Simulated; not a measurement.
# Au3Y2, HSE06: a self-consistent calculation at fixed positions

Program: an electronic-structure code (development build), plane waves with its own PAW datasets. The cell is a known structure type with other elements put in, at an estimated volume. It was generated, and needn't be a real material.

## Input

Lengths are in Å, energies in eV and positions fractional. Keys for the starting density, mixing and convergence are left out.

```yaml
crystal:
  lattice:
    - [0.0, 5.215132, 0.0]
    - [4.584659, 0.0, 0.0]
    - [2.292329, 2.607566, -4.704095]
  atoms:
    - { symbol: Au, position: [0.0, 0.0, 0.0] }
    - { symbol: Au, position: [0.2536, 0.5, 0.0] }
    - { symbol: Au, position: [0.7464, 0.5, 0.0] }
    - { symbol: "Y", position: [0.697, 0.197, 0.606] }
    - { symbol: "Y", position: [0.303, 0.803, 0.394] }
kpoints:
  mp_grid: { grid: [2, 3, 2], shift: [0, 0, 0] }
magnetization:
  spin_polarized: false
scf:
  occupations: { method: gaussian, width: 0.0786 }
hamiltonian:
  pseudopotentials: { kind: paw }
  xc: hse06
basis:
  ecutwfc: 420
```

## Result

The hybrid ran on the mesh above. Its free energy and density were then corrected to a 4×5×4 mesh, by adding the change that a PBE run showed between the two meshes.

- Free energy: -47161.7869 eV per cell, -9432.3574 eV per atom (its zero depends on the PAW datasets)
- Valence electrons: 79
- k-points at the start of the run: 6
- Spin: not polarised

Electrons near each atom are the smooth valence density's integral over a sphere (radii in Å: Au 1.40, Y 1.40). The spheres may overlap, only waves up to 11 Å⁻¹ are summed, and the values aren't ionic charges.

| Atom | Electrons |
|---|---|
| Au 1 | 18.06 |
| Au 2 | 18.12 |
| Au 3 | 18.12 |
| Y 4 | 8.72 |
| Y 5 | 8.72 |

Long-wave Fourier components of the smooth valence density, as its integral over the cell times exp(-iG·r), in electrons:

| h k l | d, Å | Re | Im |
|---|---|---|---|
| 0 0 1 | 4.704 | 34.4 | 0.00 |
| 1 0 0 | 4.561 | 9.66 | 0.00 |
| 1 0 1 | 4.561 | 9.66 | 0.00 |
| 0 1 0 | 4.121 | -9.98 | 0.00 |
| 0 1 1 | 4.121 | -9.97 | 0.00 |
| 1 1 1 | 3.443 | 1.88 | 0.00 |
| 1 -1 0 | 3.443 | 1.88 | 0.00 |
| 1 1 0 | 2.779 | 18.8 | 0.00 |
| 1 1 2 | 2.779 | 18.8 | 0.00 |
| 1 -1 1 | 2.779 | 18.8 | 0.00 |
| 1 -1 -1 | 2.779 | 18.8 | 0.00 |
| 1 0 2 | 2.688 | 17.6 | 0.00 |
| 1 0 -1 | 2.688 | 17.6 | 0.00 |
| 2 0 1 | 2.608 | -1.34 | 0.00 |

This state isn't known to be the ground state.
